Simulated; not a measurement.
# Cu2P2Na4, r2SCAN: a self-consistent calculation at fixed positions

Program: an electronic-structure code (development build), plane waves with its own PAW datasets. The cell is strained, with displaced atoms. It was generated, and needn't be a real material.

## Input

Lengths are in Å, energies in eV and positions fractional. Keys for the starting density, mixing and convergence are left out.

```yaml
crystal:
  lattice:
    - [4.275454, 3.426055, -0.013152]
    - [4.276927, -3.427884, -0.006038]
    - [0.011731, 0.005402, -5.250344]
  atoms:
    - { symbol: Cu, position: [0.51422, 0.503696, 0.025492] }
    - { symbol: Cu, position: [0.489689, 0.5069, 0.487493] }
    - { symbol: P, position: [0.247285, 0.753531, 0.748666] }
    - { symbol: P, position: [0.785367, 0.213578, 0.219129] }
    - { symbol: Na, position: [0.683972, 0.958837, 0.727296] }
    - { symbol: Na, position: [0.302354, 0.050049, 0.26663] }
    - { symbol: Na, position: [0.977685, 0.6739, 0.263303] }
    - { symbol: Na, position: [0.0349, 0.324803, 0.74698] }
kpoints:
  mp_grid: { grid: [4, 4, 4], shift: [0.0, 0.0, 0.0] }
magnetization:
  spin_polarized: false
scf:
  occupations: { method: fermi_dirac, width: 0.1403 }
  lower_state_search: "off"
hamiltonian:
  pseudopotentials: { kind: paw }
  xc: r2scan
basis:
  ecutwfc: 500
```

## Result

- Free energy: -20738.6311 eV per cell, -2592.3289 eV per atom (its zero depends on the PAW datasets)
- Energy extrapolated to zero smearing: -20738.6258 eV per cell
- Valence electrons: 84
- k-points at the start of the run: 36
- Spin: not polarised

Electrons near each atom are the smooth valence density's integral over a sphere (radii in Å: Cu 1.40, P 1.39, Na 1.40). The spheres may overlap, only waves up to 11 Å⁻¹ are summed, and the values aren't ionic charges.

| Atom | Electrons |
|---|---|
| Cu 1 | 18.75 |
| Cu 2 | 18.69 |
| P 3 | 4.66 |
| P 4 | 4.60 |
| Na 5 | 8.31 |
| Na 6 | 8.33 |
| Na 7 | 8.33 |
| Na 8 | 8.34 |

Long-wave Fourier components of the smooth valence density, as the integral over the cell of the density times exp(-iG·r), in electrons:

| h k l | d, Å | Re | Im |
|---|---|---|---|
| 0 1 0 | 5.349 | -25.7 | 0.80 |
| 1 0 0 | 5.347 | -23.8 | -0.53 |
| 0 0 1 | 5.250 | -2.21 | -4.07 |
| 1 1 0 | 4.276 | 21.0 | -1.31 |
| 1 0 1 | 3.755 | -5.00 | 5.32 |
| 0 1 1 | 3.749 | 2.41 | 2.05 |
| 0 1 -1 | 3.745 | -4.63 | -4.68 |
| 1 0 -1 | 3.738 | 5.47 | 0.11 |
| 1 -1 0 | 3.427 | 20.8 | 1.76 |
| 1 1 1 | 3.323 | 1.47 | -6.67 |
| 1 1 -1 | 3.308 | 1.74 | 1.54 |
| 1 -1 1 | 2.873 | -24.6 | -6.17 |
| 1 -1 -1 | 2.867 | 24.6 | 1.75 |
| 0 2 0 | 2.675 | 28.3 | -3.02 |

This state isn't known to be the ground state.
